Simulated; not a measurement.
# Ba2BiSbN6, r2SCAN: a self-consistent calculation at fixed positions

Program: an electronic-structure code (development build), plane waves with its own PAW datasets. The cell is a slab in vacuum. It was generated, and needn't be a real material.

## Input

Lengths are in Å, energies in eV and positions fractional. Keys for the starting density, mixing and convergence are left out.

```yaml
crystal:
  lattice:
    - [6.350708, 0.0, 0.0]
    - [-3.043048, -5.179276, 0.0]
    - [0.0, 0.0, 20.7740492]
  atoms:
    - { symbol: Ba, position: [0.613017, 0.370075, 0.46448049] }
    - { symbol: Ba, position: [0.972737, 0.024214, 0.58751298] }
    - { symbol: Bi, position: [0.95806, 0.059294, 0.40916433] }
    - { symbol: Sb, position: [0.290325, 0.714709, 0.53800444] }
    - { symbol: "N", position: [0.997583, 0.550387, 0.59083567] }
    - { symbol: "N", position: [0.583128, 0.864491, 0.46324] }
    - { symbol: "N", position: [0.13779, 0.395768, 0.48371205] }
    - { symbol: "N", position: [0.463059, 0.545948, 0.5808944] }
    - { symbol: "N", position: [0.510468, 0.033488, 0.57523337] }
    - { symbol: "N", position: [0.070426, 0.823898, 0.48201603] }
kpoints:
  mp_grid: { grid: [4, 4, 1], shift: [0.0, 0.0, 0.0] }
magnetization:
  spin_polarized: false
scf:
  occupations: { method: fermi_dirac }
  lower_state_search: "off"
hamiltonian:
  pseudopotentials: { kind: paw }
  xc: r2scan
efield:
  axis: 3
  dipole_correction: true
basis:
  ecutwfc: 500
```

## Result

- Free energy: -33136.2287 eV per cell, -3313.6229 eV per atom (its zero depends on the PAW datasets)
- Energy extrapolated to zero smearing: -33136.0660 eV per cell
- Valence electrons: 80
- k-points at the start of the run: 10
- Spin: not polarised

Electrons near each atom are the smooth valence density's integral over a sphere (radii in Å: Ba 1.40, Bi 1.40, Sb 1.40, N 1.02). The spheres may overlap, only waves up to 11 Å⁻¹ are summed, and the values aren't ionic charges.

| Atom | Electrons |
|---|---|
| Ba 1 | 7.34 |
| Ba 2 | 7.34 |
| Bi 3 | 12.74 |
| Sb 4 | 14.07 |
| N 5 | 4.58 |
| N 6 | 4.55 |
| N 7 | 4.68 |
| N 8 | 4.51 |
| N 9 | 4.66 |
| N 10 | 4.63 |

Long-wave Fourier components of the smooth valence density, as its integral over the cell times exp(-iG·r), in electrons:

| h k l | d, Å | Re | Im |
|---|---|---|---|
| 0 0 1 | 20.774 | -72.3 | 3.71 |
| 0 0 2 | 10.387 | 52.1 | -6.25 |
| 0 0 3 | 6.925 | -26.7 | 6.85 |
| 1 0 0 | 5.476 | 8.62 | -6.97 |
| 1 -1 0 | 5.352 | -0.66 | 12.5 |
| 1 0 1 | 5.295 | -1.41 | 3.27 |
| 1 0 -1 | 5.295 | -11.3 | 11.4 |
| 0 0 4 | 5.194 | 4.09 | -5.40 |
| 1 -1 1 | 5.183 | 3.09 | -17.6 |
| 1 -1 -1 | 5.183 | 1.10 | -4.26 |
| 0 1 0 | 5.179 | 7.35 | 8.18 |
| 0 1 1 | 5.025 | -10.9 | -13.6 |
| 0 1 -1 | 5.025 | -0.09 | -3.15 |
| 1 0 2 | 4.844 | -8.13 | -1.29 |

This state isn't known to be the ground state.
